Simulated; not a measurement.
# K2TeCd6, PBE with spin-orbit coupling: a self-consistent calculation at fixed positions

Program: an electronic-structure code (development build), plane waves with its own PAW datasets. The cell is a known structure type with other elements put in, at an estimated volume. It was generated, and needn't be a real material.

## Input

Lengths are in Å, energies in eV and positions fractional. Keys for the starting density, mixing and convergence are left out.

```yaml
crystal:
  lattice:
    - [0.0, 5.189062, 5.189062]
    - [5.189062, 0.0, 5.189062]
    - [5.189062, 5.189062, 0.0]
  atoms:
    - { symbol: K, position: [0.25, 0.25, 0.25] }
    - { symbol: K, position: [0.75, 0.75, 0.75] }
    - { symbol: Te, position: [0.0, 0.0, 0.0] }
    - { symbol: Cd, position: [0.7532, 0.2468, 0.2468] }
    - { symbol: Cd, position: [0.2468, 0.7532, 0.2468] }
    - { symbol: Cd, position: [0.2468, 0.7532, 0.7532] }
    - { symbol: Cd, position: [0.7532, 0.2468, 0.7532] }
    - { symbol: Cd, position: [0.2468, 0.2468, 0.7532] }
    - { symbol: Cd, position: [0.7532, 0.7532, 0.2468] }
kpoints:
  mp_grid: { grid: [3, 3, 3], shift: [0.0, 0.0, 0.0] }
magnetization:
  noncollinear: true
  spin_orbit: true
scf:
  occupations: { method: fermi_dirac }
hamiltonian:
  pseudopotentials: { kind: paw_fr }
  xc: pbe
basis:
  ecutwfc: 420
```

## Result

- Free energy: -59597.2109 eV per cell, -6621.9123 eV per atom (its zero depends on the PAW datasets)
- Energy extrapolated to zero smearing: -59597.1061 eV per cell
- Valence electrons: 154
- k-points at the start of the run: 4
- Spin: spinor wavefunctions, with every site's spin moment under 0.01 μB

Electrons near each atom are the smooth valence density's integral over a sphere (radii in Å: K 1.40, Te 1.40, Cd 1.40). The spheres may overlap, only waves up to 11 Å⁻¹ are summed, and the values aren't ionic charges.

| Atom | Electrons |
|---|---|
| K 1 | 7.85 |
| K 2 | 7.85 |
| Te 3 | 14.57 |
| Cd 4 | 18.74 |
| Cd 5 | 18.74 |
| Cd 6 | 18.74 |
| Cd 7 | 18.74 |
| Cd 8 | 18.74 |
| Cd 9 | 18.74 |

Long-wave Fourier components of the smooth valence density, as its integral over the cell times exp(-iG·r), in electrons:

| h k l | d, Å | Re | Im |
|---|---|---|---|
| 0 0 1 | 5.992 | 15.7 | 0.00 |
| 0 1 0 | 5.992 | 15.7 | 0.00 |
| 1 0 0 | 5.992 | 15.7 | 0.00 |
| 1 1 1 | 5.992 | 15.7 | 0.00 |
| 0 1 1 | 5.189 | 33.4 | 0.00 |
| 1 0 1 | 5.189 | 33.4 | 0.00 |
| 1 1 0 | 5.189 | 33.4 | 0.00 |
| 0 1 -1 | 3.669 | -7.48 | 0.00 |
| 1 0 -1 | 3.669 | -7.48 | 0.00 |
| 1 1 2 | 3.669 | -7.48 | 0.00 |
| 1 2 1 | 3.669 | -7.48 | 0.00 |
| 1 -1 0 | 3.669 | -7.48 | 0.00 |
| 2 1 1 | 3.669 | -7.48 | 0.00 |
| 0 1 2 | 3.129 | 9.20 | 0.00 |

This state isn't known to be the ground state.
